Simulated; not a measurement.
# Ca2In4P4, PBE: a self-consistent calculation at fixed positions

Program: an electronic-structure code (development build), plane waves with its own PAW datasets. The cell is strained, with displaced atoms. It was generated, and needn't be a real material.

## Input

Lengths are in Å, energies in eV and positions fractional. Keys for the starting density, mixing and convergence are left out.

```yaml
crystal:
  lattice:
    - [1.97001, 3.401123, -0.013803]
    - [-1.973355, 3.403054, 0.001995]
    - [-0.068378, -0.029508, 17.042066]
  atoms:
    - { symbol: Ca, position: [0.986567, 0.933649, 0.492376] }
    - { symbol: Ca, position: [0.054976, 0.911925, 0.991313] }
    - { symbol: In, position: [0.713677, 0.609375, 0.335071] }
    - { symbol: In, position: [0.348047, 0.309636, 0.834305] }
    - { symbol: In, position: [0.58317, 0.706424, 0.162423] }
    - { symbol: In, position: [0.340686, 0.342938, 0.655288] }
    - { symbol: P, position: [0.306668, 0.322764, 0.41823] }
    - { symbol: P, position: [0.713558, 0.590976, 0.88402] }
    - { symbol: P, position: [0.360092, 0.270494, 0.110778] }
    - { symbol: P, position: [0.724277, 0.709398, 0.612787] }
kpoints:
  mp_grid: { grid: [5, 5, 1], shift: [0.5, 0.5, 0.0] }
magnetization:
  spin_polarized: false
scf:
  occupations: { method: gaussian, width: 0.0676 }
  lower_state_search: "off"
hamiltonian:
  pseudopotentials: { kind: paw }
  xc: pbe
basis:
  ecutwfc: 420
```

## Result

- Free energy: -29049.4062 eV per cell, -2904.9406 eV per atom (its zero depends on the PAW datasets)
- Energy extrapolated to zero smearing: -29049.4046 eV per cell
- Valence electrons: 92
- k-points at the start of the run: 13
- Spin: not polarised

Electrons near each atom are the smooth valence density's integral over a sphere (radii in Å: Ca 1.40, In 1.40, P 1.39). The spheres may overlap, only waves up to 11 Å⁻¹ are summed, and the values aren't ionic charges.

| Atom | Electrons |
|---|---|
| Ca 1 | 8.77 |
| Ca 2 | 8.49 |
| In 3 | 11.48 |
| In 4 | 11.75 |
| In 5 | 11.80 |
| In 6 | 11.82 |
| P 7 | 4.73 |
| P 8 | 4.85 |
| P 9 | 4.93 |
| P 10 | 4.95 |

Long-wave Fourier components of the smooth valence density, as the integral over the cell of the density times exp(-iG·r), in electrons:

| h k l | d, Å | Re | Im |
|---|---|---|---|
| 0 0 1 | 17.042 | -1.13 | 0.70 |
| 0 0 2 | 8.521 | 0.81 | 0.47 |
| 0 0 3 | 5.681 | -2.48 | 0.60 |
| 0 0 4 | 4.260 | -18.8 | 2.47 |
| 0 1 0 | 3.413 | -9.50 | 3.47 |
| 1 0 0 | 3.410 | -9.81 | -2.43 |
| 0 0 5 | 3.408 | 1.71 | -2.67 |
| 1 1 0 | 3.402 | -8.56 | 3.62 |
| 0 1 1 | 3.350 | 21.2 | 1.42 |
| 1 0 -1 | 3.349 | -20.6 | -4.20 |
| 0 1 -1 | 3.343 | -16.5 | 1.33 |
| 1 1 -1 | 3.338 | 23.5 | -2.11 |
| 1 0 1 | 3.338 | 13.4 | -2.91 |
| 1 1 1 | 3.334 | -19.2 | -5.79 |

This state isn't known to be the ground state.
